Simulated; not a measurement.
# SnEu2Au, PBE: a self-consistent calculation at fixed positions

Program: an electronic-structure code (development build), plane waves with its own PAW datasets. The cell is a known structure type with other elements put in, then strained and with its atoms displaced. It was generated, and needn't be a real material.

## Input

Lengths are in Å, energies in eV and positions fractional. Keys for the starting density, mixing and convergence are left out.

```yaml
crystal:
  lattice:
    - [-0.001092, 3.775816, 3.777415]
    - [3.769011, 0.002008, 3.774315]
    - [3.770259, 3.773964, 0.00076]
  atoms:
    - { symbol: Sn, position: [0.987673, 0.017147, 0.995451] }
    - { symbol: Eu, position: [0.517868, 0.512107, 0.48435] }
    - { symbol: Eu, position: [0.246979, 0.238075, 0.265838] }
    - { symbol: Au, position: [0.747262, 0.746043, 0.748118] }
kpoints:
  mp_grid: { grid: [4, 4, 4], shift: [0.5, 0.0, 0.0] }
magnetization:
  spin_polarized: false
scf:
  occupations: { method: fermi_dirac }
  lower_state_search: "off"
hamiltonian:
  pseudopotentials: { kind: paw }
  xc: pbe
basis:
  ecutwfc: 420
```

## Result

- Free energy: -36695.0461 eV per cell, -9173.7615 eV per atom (its zero depends on the PAW datasets)
- Energy extrapolated to zero smearing: -36694.2608 eV per cell
- Valence electrons: 67
- k-points at the start of the run: 32
- Spin: not polarised

Electrons near each atom are the smooth valence density's integral over a sphere (radii in Å: Sn 1.40, Eu 1.40, Au 1.40). The spheres may overlap, only waves up to 11 Å⁻¹ are summed, and the values aren't ionic charges.

| Atom | Electrons |
|---|---|
| Sn 1 | 12.21 |
| Eu 2 | 14.82 |
| Eu 3 | 14.87 |
| Au 4 | 17.72 |

Long-wave Fourier components of the smooth valence density, as its integral over the cell times exp(-iG·r), in electrons:

| h k l | d, Å | Re | Im |
|---|---|---|---|
| 1 0 0 | 4.359 | -1.91 | 4.73 |
| 1 1 1 | 4.357 | -1.02 | -1.34 |
| 0 0 1 | 4.356 | -3.32 | 1.61 |
| 0 1 0 | 4.354 | -1.38 | 2.34 |
| 1 1 0 | 3.776 | -4.34 | -4.16 |
| 1 0 1 | 3.774 | -4.20 | 1.40 |
| 0 1 1 | 3.770 | -4.21 | -0.73 |
| 2 1 1 | 2.671 | 34.7 | -0.32 |
| 1 0 -1 | 2.669 | 34.6 | -0.38 |
| 0 1 -1 | 2.668 | 34.6 | -0.85 |
| 1 1 2 | 2.667 | 34.8 | 0.05 |
| 1 -1 0 | 2.667 | 34.7 | 0.46 |
| 1 2 1 | 2.667 | 34.7 | -0.80 |
| 2 1 0 | 2.277 | -1.09 | 1.02 |

This state isn't known to be the ground state.
